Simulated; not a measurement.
# Sr2AuO4, a composed functional: a self-consistent calculation at fixed positions

Program: an electronic-structure code (development build), plane waves with its own PAW datasets. The cell is a crystal's, with a point defect. It was generated, and needn't be a real material.

## Input

Lengths are in Å, energies in eV and positions fractional. Keys for the starting density, mixing and convergence are left out.

```yaml
crystal:
  lattice:
    - [0.000409, 4.029131, 0.00114]
    - [4.032947, 0.000409, 0.000525]
    - [2.015812, 2.012891, -6.646771]
  atoms:
    - { symbol: Sr, position: [0.119101, 0.136798, 0.697171] }
    - { symbol: Sr, position: [0.884297, 0.86577, 0.292801] }
    - { symbol: Au, position: [0.506921, 0.519576, 0.026952] }
    - { symbol: O, position: [0.467325, 0.959847, 0.025018] }
    - { symbol: O, position: [0.975229, 0.502344, 0.011294] }
    - { symbol: O, position: [0.317522, 0.345889, 0.307913] }
    - { symbol: O, position: [0.666397, 0.688536, 0.668535] }
kpoints:
  mp_grid: { grid: [3, 3, 2], shift: [0, 0, 0] }
magnetization:
  spin_polarized: false
scf:
  occupations: { method: cold, width: 0.0732 }
hamiltonian:
  pseudopotentials: { kind: paw }
  xc: { exchange: pbesol, correlation: pbesol, exx: { coeff: 0.428 } }
total_charge: -1
basis:
  ecutwfc: 420
```

## Result

The hybrid ran on the mesh above. Its free energy and density were then corrected to a 5×5×3 mesh, by adding the change that a PBEsol run showed between the two meshes.

- Free energy: -22361.5023 eV per cell, -3194.5003 eV per atom (its zero depends on the PAW datasets)
- Valence electrons: 64
- k-points at the start of the run: 10
- Spin: not polarised

Electrons near each atom are the smooth valence density's integral over a sphere (radii in Å: Sr 1.40, Au 1.40, O 0.95). The spheres may overlap, only waves up to 11 Å⁻¹ are summed, and the values aren't ionic charges.

| Atom | Electrons |
|---|---|
| Sr 1 | 8.00 |
| Sr 2 | 8.07 |
| Au 3 | 19.06 |
| O 4 | 5.88 |
| O 5 | 5.81 |
| O 6 | 5.78 |
| O 7 | 5.63 |

Long-wave Fourier components of the smooth valence density, as its integral over the cell times exp(-iG·r), in electrons:

| h k l | d, Å | Re | Im |
|---|---|---|---|
| 0 0 1 | 6.648 | 18.5 | -4.68 |
| 0 1 0 | 3.860 | -11.0 | 3.57 |
| 0 1 1 | 3.859 | -13.3 | 5.17 |
| 1 0 0 | 3.857 | -9.70 | 0.04 |
| 1 0 1 | 3.855 | -14.9 | 2.31 |
| 0 0 2 | 3.324 | 6.55 | -7.77 |
| 0 1 -1 | 2.983 | -11.2 | -0.28 |
| 0 1 2 | 2.982 | -10.1 | 5.34 |
| 1 0 -1 | 2.982 | -9.97 | -1.88 |
| 1 0 2 | 2.980 | -10.9 | 6.09 |
| 1 1 1 | 2.851 | 19.0 | -4.98 |
| 1 -1 0 | 2.850 | 19.8 | 1.70 |
| 1 1 0 | 2.620 | -2.63 | -3.80 |
| 1 -1 -1 | 2.620 | -3.36 | 0.77 |

This state isn't known to be the ground state.
